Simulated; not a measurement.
# Pb2Sb2O4Cl2, PBE: a self-consistent calculation at fixed positions

Program: an electronic-structure code (development build), plane waves with its own PAW datasets. The cell is strained, with displaced atoms. It was generated, and needn't be a real material.

## Input

Lengths are in Å, energies in eV and positions fractional. Keys for the starting density, mixing and convergence are left out.

```yaml
crystal:
  lattice:
    - [5.356625, 0.038161, 0.003206]
    - [2.636613, -5.643994, -0.054475]
    - [-0.003118, -0.049901, -5.462585]
  atoms:
    - { symbol: Pb, position: [0.394494, 0.232373, 0.764285] }
    - { symbol: Pb, position: [0.660076, 0.745182, 0.220013] }
    - { symbol: Sb, position: [0.073566, 0.835891, 0.767353] }
    - { symbol: Sb, position: [0.921832, 0.149643, 0.242223] }
    - { symbol: O, position: [0.26306, 0.985009, 0.004397] }
    - { symbol: O, position: [0.800682, 0.993901, 0.490936] }
    - { symbol: O, position: [0.750424, 0.001348, 0.002039] }
    - { symbol: O, position: [0.19257, 0.016529, 0.485853] }
    - { symbol: Cl, position: [0.733099, 0.504989, 0.738545] }
    - { symbol: Cl, position: [0.269089, 0.506809, 0.242195] }
kpoints:
  mp_grid: { grid: [4, 3, 4], shift: [0.0, 0.0, 0.0] }
magnetization:
  spin_polarized: false
scf:
  occupations: { method: gaussian, width: 0.0937 }
  lower_state_search: "off"
hamiltonian:
  pseudopotentials: { kind: paw }
  xc: pbe
basis:
  ecutwfc: 420
```

## Result

- Free energy: -41210.4231 eV per cell, -4121.0423 eV per atom (its zero depends on the PAW datasets)
- Energy extrapolated to zero smearing: -41210.4231 eV per cell
- Valence electrons: 96
- k-points at the start of the run: 26
- Spin: not polarised

Electrons near each atom are the smooth valence density's integral over a sphere (radii in Å: Pb 1.40, Sb 1.40, O 0.95, Cl 1.28). The spheres may overlap, only waves up to 11 Å⁻¹ are summed, and the values aren't ionic charges.

| Atom | Electrons |
|---|---|
| Pb 1 | 11.94 |
| Pb 2 | 11.99 |
| Sb 3 | 13.32 |
| Sb 4 | 13.78 |
| O 5 | 5.74 |
| O 6 | 5.83 |
| O 7 | 5.84 |
| O 8 | 5.80 |
| Cl 9 | 6.24 |
| Cl 10 | 6.24 |

Long-wave Fourier components of the smooth valence density, as its integral over the cell times exp(-iG·r), in electrons:

| h k l | d, Å | Re | Im |
|---|---|---|---|
| 0 1 0 | 5.662 | 25.0 | 1.20 |
| 0 0 1 | 5.462 | 4.80 | -1.01 |
| 1 0 0 | 4.869 | 8.76 | 2.77 |
| 1 1 0 | 4.815 | 8.53 | 2.64 |
| 0 1 1 | 3.969 | 1.85 | 1.77 |
| 0 1 -1 | 3.894 | 0.08 | 2.68 |
| 1 0 -1 | 3.651 | -16.9 | 2.45 |
| 1 1 1 | 3.625 | -15.5 | 0.35 |
| 1 0 1 | 3.618 | 9.38 | -2.29 |
| 1 1 -1 | 3.599 | 9.55 | 0.73 |
| 1 -1 0 | 3.107 | 16.1 | -2.42 |
| 1 2 0 | 3.065 | 11.9 | -0.17 |
| 0 2 0 | 2.831 | 3.01 | -2.89 |
| 0 0 2 | 2.731 | -18.2 | -0.18 |

This state isn't known to be the ground state.
